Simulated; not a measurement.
# ZrRb2Cl6, r2SCAN: a self-consistent calculation at fixed positions

Program: an electronic-structure code (development build), plane waves with its own PAW datasets. The cell is a slab in vacuum. It was generated, and needn't be a real material.

## Input

Lengths are in Å, energies in eV and positions fractional. Keys for the starting density, mixing and convergence are left out.

```yaml
crystal:
  lattice:
    - [7.170099, 0.0, 0.0]
    - [3.584924, 6.20945, 0.0]
    - [0.0, 0.0, 20.53081255]
  atoms:
    - { symbol: Zr, position: [0.168348, 0.175982, 0.49613321] }
    - { symbol: Rb, position: [0.529751, 0.530292, 0.58598814] }
    - { symbol: Rb, position: [0.725544, 0.857744, 0.41401187] }
    - { symbol: Cl, position: [0.47992, 0.019038, 0.54946277] }
    - { symbol: Cl, position: [0.335453, 0.33157, 0.42365413] }
    - { symbol: Cl, position: [0.831843, 0.334019, 0.42865676] }
    - { symbol: Cl, position: [0.016596, 0.009305, 0.5626634] }
    - { symbol: Cl, position: [0.050569, 0.47875, 0.55930915] }
    - { symbol: Cl, position: [0.345915, 0.876145, 0.43024184] }
kpoints:
  mp_grid: { grid: [3, 3, 1], shift: [0.0, 0.0, 0.0] }
magnetization:
  spin_polarized: false
scf:
  occupations: { method: fermi_dirac }
  lower_state_search: "off"
hamiltonian:
  pseudopotentials: { kind: paw }
  xc: r2scan
efield:
  axis: 3
  dipole_correction: true
basis:
  ecutwfc: 500
```

## Result

- Free energy: -17270.2971 eV per cell, -1918.9219 eV per atom (its zero depends on the PAW datasets)
- Energy extrapolated to zero smearing: -17270.2971 eV per cell
- Valence electrons: 72
- k-points at the start of the run: 5
- Spin: not polarised

Electrons near each atom are the smooth valence density's integral over a sphere (radii in Å: Zr 1.40, Rb 1.40, Cl 1.28). The spheres may overlap, only waves up to 11 Å⁻¹ are summed, and the values aren't ionic charges.

| Atom | Electrons |
|---|---|
| Zr 1 | 10.35 |
| Rb 2 | 7.42 |
| Rb 3 | 7.50 |
| Cl 4 | 6.41 |
| Cl 5 | 6.27 |
| Cl 6 | 6.25 |
| Cl 7 | 6.29 |
| Cl 8 | 6.34 |
| Cl 9 | 6.39 |

Long-wave Fourier components of the smooth valence density, as its integral over the cell times exp(-iG·r), in electrons:

| h k l | d, Å | Re | Im |
|---|---|---|---|
| 0 0 1 | 20.531 | -64.9 | -2.21 |
| 0 0 2 | 10.265 | 46.1 | 3.30 |
| 0 0 3 | 6.844 | -21.9 | -2.71 |
| 1 0 0 | 6.210 | -1.01 | -8.36 |
| 0 1 0 | 6.209 | 6.19 | -10.0 |
| 1 1 0 | 6.209 | -9.91 | -12.9 |
| 1 0 1 | 5.944 | 1.69 | 9.74 |
| 1 0 -1 | 5.944 | -1.48 | 7.47 |
| 0 1 1 | 5.944 | -6.69 | 7.02 |
| 0 1 -1 | 5.944 | -5.95 | 12.9 |
| 1 1 1 | 5.944 | 10.2 | 16.8 |
| 1 1 -1 | 5.944 | 9.09 | 7.94 |
| 1 0 2 | 5.313 | -0.40 | -11.3 |
| 1 0 -2 | 5.313 | 4.80 | -6.99 |

This state isn't known to be the ground state.
